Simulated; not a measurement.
# K2CdI2O6, r2SCAN: a self-consistent calculation at fixed positions

Program: an electronic-structure code (development build), plane waves with its own PAW datasets. The cell is a known structure type with other elements put in, at an estimated volume. It was generated, and needn't be a real material.

## Input

Lengths are in Å, energies in eV and positions fractional. Keys for the starting density, mixing and convergence are left out.

```yaml
crystal:
  lattice:
    - [5.988734, 0.0, 0.0]
    - [-2.994367, 5.186396, 0.0]
    - [0.0, -3.457594, 6.63906]
  atoms:
    - { symbol: K, position: [0.80396, 0.60782, 0.41178] }
    - { symbol: K, position: [0.19604, 0.39218, 0.58822] }
    - { symbol: Cd, position: [0.0, 0.0, 0.0] }
    - { symbol: I, position: [0.624, 0.2479, 0.8719] }
    - { symbol: I, position: [0.376, 0.7521, 0.1281] }
    - { symbol: O, position: [0.74196, 0.01822, 0.76018] }
    - { symbol: O, position: [0.74196, 0.48392, 0.76018] }
    - { symbol: O, position: [0.27626, 0.01822, 0.76018] }
    - { symbol: O, position: [0.25804, 0.98178, 0.23982] }
    - { symbol: O, position: [0.72374, 0.98178, 0.23982] }
    - { symbol: O, position: [0.25804, 0.51608, 0.23982] }
kpoints:
  mp_grid: { grid: [4, 4, 3], shift: [0.0, 0.5, 0.0] }
magnetization:
  spin_polarized: false
scf:
  occupations: { method: fermi_dirac }
  lower_state_search: "off"
hamiltonian:
  pseudopotentials: { kind: paw }
  xc: r2scan
basis:
  ecutwfc: 500
```

## Result

- Free energy: -29811.4490 eV per cell, -2710.1317 eV per atom (its zero depends on the PAW datasets)
- Energy extrapolated to zero smearing: -29811.3782 eV per cell
- Valence electrons: 108
- k-points at the start of the run: 24
- Spin: not polarised

Electrons near each atom are the smooth valence density's integral over a sphere (radii in Å: K 1.40, Cd 1.40, I 1.40, O 0.95). The spheres may overlap, only waves up to 11 Å⁻¹ are summed, and the values aren't ionic charges.

| Atom | Electrons |
|---|---|
| K 1 | 7.80 |
| K 2 | 7.80 |
| Cd 3 | 18.56 |
| I 4 | 16.45 |
| I 5 | 16.45 |
| O 6 | 5.79 |
| O 7 | 5.79 |
| O 8 | 5.79 |
| O 9 | 5.79 |
| O 10 | 5.79 |
| O 11 | 5.79 |

Long-wave Fourier components of the smooth valence density, as its integral over the cell times exp(-iG·r), in electrons:

| h k l | d, Å | Re | Im |
|---|---|---|---|
| 0 0 1 | 6.639 | 27.8 | 0.00 |
| 1 -1 0 | 5.019 | -0.42 | 0.00 |
| 0 1 -1 | 5.019 | -0.40 | 0.00 |
| 1 0 0 | 5.019 | -0.40 | 0.00 |
| 0 1 0 | 4.600 | 17.1 | 0.00 |
| 1 0 -1 | 4.600 | 17.1 | 0.00 |
| 1 -1 1 | 4.600 | 17.1 | 0.00 |
| 1 -1 -1 | 3.592 | -15.2 | 0.00 |
| 0 1 -2 | 3.592 | -15.2 | 0.00 |
| 1 0 1 | 3.592 | -15.2 | 0.00 |
| 0 0 2 | 3.320 | -9.74 | 0.00 |
| 0 1 1 | 3.159 | 42.7 | 0.00 |
| 1 0 -2 | 3.159 | 42.7 | 0.00 |
| 1 -1 2 | 3.159 | 42.7 | 0.00 |

This state isn't known to be the ground state.
